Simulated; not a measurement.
# Ag6Tl2Pb2, r2SCAN: a self-consistent calculation at fixed positions

Program: an electronic-structure code (development build), plane waves with its own PAW datasets. The cell is a known structure type with other elements put in, at an estimated volume. It was generated, and needn't be a real material.

## Input

Lengths are in Å, energies in eV and positions fractional. Keys for the starting density, mixing and convergence are left out.

```yaml
crystal:
  lattice:
    - [4.00148, 0.0, 0.0]
    - [2.00074, -6.439139, 0.0]
    - [0.0, 0.0, -10.258498]
  atoms:
    - { symbol: Ag, position: [0.9224, 0.1552, 0.75] }
    - { symbol: Ag, position: [0.0776, 0.8448, 0.25] }
    - { symbol: Tl, position: [0.2489, 0.5022, 0.75] }
    - { symbol: Tl, position: [0.7511, 0.4978, 0.25] }
    - { symbol: Ag, position: [0.6436, 0.7128, 0.9435] }
    - { symbol: Ag, position: [0.3564, 0.2872, 0.4435] }
    - { symbol: Ag, position: [0.3564, 0.2872, 0.0565] }
    - { symbol: Ag, position: [0.6436, 0.7128, 0.5565] }
    - { symbol: Pb, position: [0.0, 0.0, 0.0] }
    - { symbol: Pb, position: [0.0, 0.0, 0.5] }
kpoints:
  mp_grid: { grid: [5, 3, 2], shift: [0.0, 0.5, 0.5] }
magnetization:
  spin_polarized: false
scf:
  occupations: { method: fermi_dirac, width: 0.0409 }
  lower_state_search: "off"
hamiltonian:
  pseudopotentials: { kind: paw }
  xc: r2scan
basis:
  ecutwfc: 500
```

## Result

- Free energy: -92378.6868 eV per cell, -9237.8687 eV per atom (its zero depends on the PAW datasets)
- Energy extrapolated to zero smearing: -92378.6695 eV per cell
- Valence electrons: 168
- k-points at the start of the run: 8
- Spin: not polarised

Electrons near each atom are the smooth valence density's integral over a sphere (radii in Å: Ag 1.40, Tl 1.40, Pb 1.40). The spheres may overlap, only waves up to 11 Å⁻¹ are summed, and the values aren't ionic charges.

| Atom | Electrons |
|---|---|
| Ag 1 | 18.02 |
| Ag 2 | 18.02 |
| Tl 3 | 11.23 |
| Tl 4 | 11.23 |
| Ag 5 | 17.99 |
| Ag 6 | 17.99 |
| Ag 7 | 17.99 |
| Ag 8 | 17.99 |
| Pb 9 | 12.16 |
| Pb 10 | 12.16 |

Long-wave Fourier components of the smooth valence density, as its integral over the cell times exp(-iG·r), in electrons:

| h k l | d, Å | Re | Im |
|---|---|---|---|
| 0 1 0 | 6.439 | 5.19 | 0.00 |
| 0 1 1 | 5.454 | 4.72 | 0.00 |
| 0 1 -1 | 5.454 | -4.72 | 0.00 |
| 0 0 2 | 5.129 | 18.4 | 0.00 |
| 0 1 2 | 4.012 | 9.64 | 0.00 |
| 0 1 -2 | 4.012 | 9.64 | 0.00 |
| 1 0 0 | 3.821 | 8.23 | 0.00 |
| 1 1 0 | 3.821 | 8.22 | 0.00 |
| 1 0 1 | 3.581 | -12.4 | 0.00 |
| 1 0 -1 | 3.581 | 12.4 | 0.00 |
| 1 1 1 | 3.581 | 12.4 | 0.00 |
| 1 1 -1 | 3.581 | -12.4 | 0.00 |
| 0 2 0 | 3.220 | -26.4 | 0.00 |
| 0 2 1 | 3.072 | 32.3 | 0.00 |

This state isn't known to be the ground state.
